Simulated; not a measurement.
# GeLa2I2Cd3Te3, r2SCAN: a self-consistent calculation at fixed positions

Program: an electronic-structure code (development build), plane waves with its own PAW datasets. The cell is a stack of two films. It was generated, and needn't be a real material.

## Input

Lengths are in Å, energies in eV and positions fractional. Keys for the starting density, mixing and convergence are left out.

```yaml
crystal:
  lattice:
    - [4.490386, 0.013944, 0.016253]
    - [2.233115, -3.915175, -0.011967]
    - [0.08178, 0.116745, 22.327093]
  atoms:
    - { symbol: Ge, position: [0.972598, 0.140751, 0.035228] }
    - { symbol: La, position: [0.295254, 0.467734, 0.108135] }
    - { symbol: La, position: [0.292198, 0.509667, 0.436886] }
    - { symbol: I, position: [0.666831, 0.789272, 0.206783] }
    - { symbol: I, position: [0.977842, 0.113746, 0.344345] }
    - { symbol: Cd, position: [0.983988, 0.548567, 0.554207] }
    - { symbol: Cd, position: [0.378438, 0.849856, 0.715694] }
    - { symbol: Cd, position: [0.652592, 0.204394, 0.889289] }
    - { symbol: Te, position: [0.378609, 0.843767, 0.597772] }
    - { symbol: Te, position: [0.666991, 0.209863, 0.761179] }
    - { symbol: Te, position: [0.981634, 0.547588, 0.931271] }
kpoints:
  mp_grid: { grid: [5, 5, 1], shift: [0.5, 0.0, 0.0] }
magnetization:
  spin_polarized: false
scf:
  occupations: { method: methfessel_paxton, width: 0.168 }
  lower_state_search: "off"
hamiltonian:
  pseudopotentials: { kind: paw }
  xc: r2scan
basis:
  ecutwfc: 500
```

## Result

- Free energy: -77682.8310 eV per cell, -7062.0755 eV per atom (its zero depends on the PAW datasets)
- Energy extrapolated to zero smearing: -77682.8257 eV per cell
- Valence electrons: 178
- k-points at the start of the run: 13
- Spin: not polarised

Electrons near each atom are the smooth valence density's integral over a sphere (radii in Å: Ge 1.40, La 1.40, I 1.40, Cd 1.40, Te 1.40). The spheres may overlap, only waves up to 11 Å⁻¹ are summed, and the values aren't ionic charges.

| Atom | Electrons |
|---|---|
| Ge 1 | 12.77 |
| La 2 | 8.16 |
| La 3 | 8.13 |
| I 4 | 15.13 |
| I 5 | 15.12 |
| Cd 6 | 18.90 |
| Cd 7 | 18.82 |
| Cd 8 | 18.76 |
| Te 9 | 14.27 |
| Te 10 | 14.21 |
| Te 11 | 14.12 |

Long-wave Fourier components of the smooth valence density, as its integral over the cell times exp(-iG·r), in electrons:

| h k l | d, Å | Re | Im |
|---|---|---|---|
| 0 0 1 | 22.326 | 1.98 | 26.1 |
| 0 0 2 | 11.163 | 2.17 | -3.73 |
| 0 0 3 | 7.442 | 3.92 | 13.9 |
| 0 0 4 | 5.581 | -3.70 | 0.86 |
| 0 0 5 | 4.465 | -6.14 | 36.5 |
| 0 1 0 | 3.922 | 4.90 | -1.30 |
| 1 0 0 | 3.907 | 6.51 | 10.3 |
| 1 1 0 | 3.887 | 4.47 | -7.60 |
| 0 1 -1 | 3.870 | 1.73 | -28.1 |
| 1 0 1 | 3.856 | 2.20 | 1.17 |
| 0 1 1 | 3.856 | 6.23 | -23.5 |
| 1 0 -1 | 3.841 | -2.89 | 45.2 |
| 1 1 1 | 3.830 | 7.13 | 24.1 |
| 1 1 -1 | 3.828 | 9.10 | 8.58 |

This state isn't known to be the ground state.
